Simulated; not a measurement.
# In2Ca4Al2, a composed functional: a self-consistent calculation at fixed positions

Program: an electronic-structure code (development build), plane waves with its own PAW datasets. The cell is a known structure type with other elements put in, at an estimated volume, with no exact symmetry. It was generated, and needn't be a real material.

## Input

Lengths are in Å, energies in eV and positions fractional. Keys for the starting density, mixing and convergence are left out.

```yaml
crystal:
  lattice:
    - [3.67903021, 0.02142053, 0.06877761]
    - [1.77824798, -10.31991516, 0.18405387]
    - [-0.09675933, 0.07361793, -5.07326796]
  atoms:
    - { symbol: In, position: [0.021117, 0.92185, 0.744502] }
    - { symbol: In, position: [0.97425, 0.087632, 0.243192] }
    - { symbol: Ca, position: [0.219017, 0.561766, 0.739923] }
    - { symbol: Ca, position: [0.761145, 0.434612, 0.244487] }
    - { symbol: Al, position: [0.812711, 0.395422, 0.761624] }
    - { symbol: Al, position: [0.200822, 0.598709, 0.250964] }
    - { symbol: Ca, position: [0.386008, 0.239393, 0.750497] }
    - { symbol: Ca, position: [0.627177, 0.758231, 0.249197] }
kpoints:
  mp_grid: { grid: [5, 2, 4], shift: [0.0, 0.5, 0.0] }
magnetization:
  spin_polarized: false
scf:
  occupations: { method: fermi_dirac }
  lower_state_search: "off"
hamiltonian:
  pseudopotentials: { kind: paw }
  xc:
    exchange: { pbe: { weight: 1.0, kappa: 1.104, mu: 0.1978 } }
    correlation: pbesol
basis:
  ecutwfc: 420
```

## Result

- Free energy: -19519.2149 eV per cell, -2439.9019 eV per atom (its zero depends on the PAW datasets)
- Energy extrapolated to zero smearing: -19519.0926 eV per cell
- Valence electrons: 72
- k-points at the start of the run: 20
- Spin: not polarised

Electrons near each atom are the smooth valence density's integral over a sphere (radii in Å: In 1.40, Ca 1.40, Al 1.40). The spheres may overlap, only waves up to 11 Å⁻¹ are summed, and the values aren't ionic charges.

| Atom | Electrons |
|---|---|
| In 1 | 11.38 |
| In 2 | 11.39 |
| Ca 3 | 8.95 |
| Ca 4 | 8.97 |
| Al 5 | 2.57 |
| Al 6 | 2.57 |
| Ca 7 | 8.73 |
| Ca 8 | 8.70 |

Long-wave Fourier components of the smooth valence density, as its integral over the cell times exp(-iG·r), in electrons:

| h k l | d, Å | Re | Im |
|---|---|---|---|
| 0 1 0 | 10.327 | 0.82 | -0.91 |
| 0 2 0 | 5.163 | 7.21 | -0.58 |
| 0 0 1 | 5.069 | 0.05 | -0.01 |
| 0 1 -1 | 4.604 | -0.84 | -1.16 |
| 0 1 1 | 4.498 | 1.13 | -0.35 |
| 0 2 -1 | 3.671 | 6.24 | -1.09 |
| 1 0 0 | 3.628 | 10.5 | 0.71 |
| 1 1 0 | 3.612 | 11.0 | 0.30 |
| 0 2 1 | 3.565 | -6.35 | 0.99 |
| 0 3 0 | 3.442 | -6.05 | -0.17 |
| 1 -1 0 | 3.260 | 13.1 | -0.02 |
| 1 2 0 | 3.226 | 9.12 | -1.25 |
| 1 1 -1 | 3.002 | 23.1 | -0.33 |
| 1 0 -1 | 2.996 | -20.1 | 0.24 |

This state isn't known to be the ground state.
